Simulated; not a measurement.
# Cs3Cl6Sc, PBE: a self-consistent calculation at fixed positions

Program: an electronic-structure code (development build), plane waves with its own PAW datasets. The cell is disordered. It was generated, and needn't be a real material.

## Input

Lengths are in Å, energies in eV and positions fractional. Keys for the starting density, mixing and convergence are left out.

```yaml
crystal:
  lattice:
    - [6.978693, 0.322694, 1.978892]
    - [0.98694, 6.476985, -0.495415]
    - [-0.297694, -1.321841, 8.850023]
  atoms:
    - { symbol: Cs, position: [0.229727, 0.557163, 0.903527] }
    - { symbol: Cs, position: [0.693478, 0.638853, 0.273212] }
    - { symbol: Cs, position: [0.29095, 0.272194, 0.397654] }
    - { symbol: Cl, position: [0.850728, 0.63778, 0.619705] }
    - { symbol: Cl, position: [0.039842, 0.12636, 0.088336] }
    - { symbol: Cl, position: [0.580317, 0.228419, 0.011194] }
    - { symbol: Cl, position: [0.373249, 0.995219, 0.79562] }
    - { symbol: Cl, position: [0.9887, 0.963412, 0.328856] }
    - { symbol: Cl, position: [0.23658, 0.838852, 0.560404] }
    - { symbol: Sc, position: [0.762711, 0.216124, 0.667594] }
kpoints:
  mp_grid: { grid: [3, 3, 2], shift: [0.0, 0.5, 0.5] }
magnetization:
  spin_polarized: false
scf:
  occupations: { method: fermi_dirac }
  lower_state_search: "off"
hamiltonian:
  pseudopotentials: { kind: paw }
  xc: pbe
basis:
  ecutwfc: 420
```

## Result

- Free energy: -25635.8507 eV per cell, -2563.5851 eV per atom (its zero depends on the PAW datasets)
- Energy extrapolated to zero smearing: -25635.6899 eV per cell
- Valence electrons: 80
- k-points at the start of the run: 9
- Spin: not polarised

Electrons near each atom are the smooth valence density's integral over a sphere (radii in Å: Cs 1.40, Cl 1.28, Sc 1.40). The spheres may overlap, only waves up to 11 Å⁻¹ are summed, and the values aren't ionic charges.

| Atom | Electrons |
|---|---|
| Cs 1 | 6.68 |
| Cs 2 | 6.68 |
| Cs 3 | 6.69 |
| Cl 4 | 6.13 |
| Cl 5 | 6.15 |
| Cl 6 | 6.15 |
| Cl 7 | 6.10 |
| Cl 8 | 6.15 |
| Cl 9 | 6.14 |
| Sc 10 | 9.09 |

Long-wave Fourier components of the smooth valence density, as its integral over the cell times exp(-iG·r), in electrons:

| h k l | d, Å | Re | Im |
|---|---|---|---|
| 0 0 1 | 8.375 | -5.73 | 4.31 |
| 1 0 0 | 6.873 | 4.18 | -1.62 |
| 1 0 1 | 6.237 | -4.40 | -8.53 |
| 0 1 0 | 6.228 | 7.04 | -7.05 |
| 0 1 -1 | 5.823 | -1.85 | -7.64 |
| 1 1 0 | 5.261 | 7.28 | -1.14 |
| 1 0 -1 | 4.707 | -5.56 | 1.93 |
| 1 1 -1 | 4.492 | 4.65 | 2.73 |
| 0 1 1 | 4.446 | -0.28 | -7.51 |
| 1 1 1 | 4.419 | -1.37 | 6.12 |
| 1 -1 1 | 4.395 | -0.92 | -19.3 |
| 0 0 2 | 4.188 | -1.09 | -2.62 |
| 1 -1 0 | 4.160 | -0.39 | -9.18 |
| 1 0 2 | 4.125 | 15.5 | -16.2 |

This state isn't known to be the ground state.
